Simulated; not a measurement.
# EuBSe4Li2, r2SCAN +U: a self-consistent calculation at fixed positions

Program: an electronic-structure code (development build), plane waves with its own PAW datasets. The cell is a known structure type with other elements put in, at an estimated volume. It was generated, and needn't be a real material.

## Input

Lengths are in Å, energies in eV and positions fractional. Keys for the starting density, mixing and convergence are left out.

```yaml
crystal:
  lattice:
    - [-3.3646196, 3.3646196, 3.95650191]
    - [3.3646196, -3.3646196, 3.95650191]
    - [3.3646196, 3.3646196, -3.95650191]
  atoms:
    - { symbol: Eu, position: [0.0, 0.0, 0.0] }
    - { symbol: B, position: [0.5, 0.5, 0.0] }
    - { symbol: Se, position: [0.46722, 0.46722, 0.60724] }
    - { symbol: Se, position: [0.53278, 0.14002, 0.0] }
    - { symbol: Se, position: [0.85998, 0.85998, 0.39276] }
    - { symbol: Se, position: [0.14002, 0.53278, 0.0] }
    - { symbol: Li, position: [0.75, 0.25, 0.5] }
    - { symbol: Li, position: [0.25, 0.75, 0.5] }
kpoints:
  mp_grid: { grid: [4, 4, 4], shift: [0.0, 0.0, 0.0] }
magnetization:
  spin_polarized: true
scf:
  occupations: { method: gaussian, width: 0.0236 }
hamiltonian:
  pseudopotentials: { kind: paw }
  xc: r2scan
  hubbard:
    projectors: all-electron-ortho-atomic
    sites: [{ species: Eu, l: f, u_eff: 6.5 }]
basis:
  ecutwfc: 500
```

## Result

- Free energy: -31267.1158 eV per cell, -3908.3895 eV per atom (its zero depends on the PAW datasets)
- Energy extrapolated to zero smearing: -31267.1147 eV per cell
- Valence electrons: 90
- k-points at the start of the run: 13
- Spin: collinear
- Total spin moment of the cell: about 6.3 μB

Electrons near each atom are the smooth valence density's integral over a sphere (radii in Å: Eu 1.40, B 1.15, Se 1.40, Li 1.40). The spheres may overlap, only waves up to 11 Å⁻¹ are summed, and the values aren't ionic charges. The spin moments are the program's own, from other spheres that don't overlap.

| Atom | Electrons | Spin moment, μB |
|---|---|---|
| Eu 1 | 14.79 | 6.90 |
| B 2 | 2.37 | 0.00 |
| Se 3 | 15.05 | -0.09 |
| Se 4 | 15.05 | -0.09 |
| Se 5 | 15.05 | -0.09 |
| Se 6 | 15.05 | -0.09 |
| Li 7 | 2.83 | -0.01 |
| Li 8 | 2.83 | -0.01 |

Eigenvalues of the Hubbard occupation matrices (spin up; spin down):

- Eu 1 4f: 0.97 0.99 0.99 0.99 0.99 0.99 1.00; 0.00 0.00 0.00 0.00 0.00 0.00 0.00

Long-wave Fourier components of the smooth valence density, as its integral over the cell times exp(-iG·r), in electrons:

| h k l | d, Å | Re | Im |
|---|---|---|---|
| 0 1 0 | 5.126 | 1.85 | 0.00 |
| 0 1 -1 | 5.126 | 1.85 | 0.00 |
| 1 0 0 | 5.126 | 1.85 | 0.00 |
| 1 0 -1 | 5.126 | 1.85 | 0.00 |
| 0 0 1 | 4.758 | 16.4 | 0.00 |
| 1 -1 0 | 4.758 | 16.4 | 0.00 |
| 1 1 -1 | 3.957 | -14.3 | 0.00 |
| 1 -1 1 | 3.365 | -20.6 | 0.00 |
| 1 -1 -1 | 3.365 | -20.6 | 0.00 |
| 0 2 -1 | 3.042 | 12.6 | -34.7 |
| 1 1 0 | 3.042 | 12.6 | 34.7 |
| 1 1 -2 | 3.042 | 12.6 | 34.7 |
| 2 0 -1 | 3.042 | 12.6 | -34.7 |
| 0 1 1 | 2.813 | 13.8 | -21.1 |

This state isn't known to be the ground state.
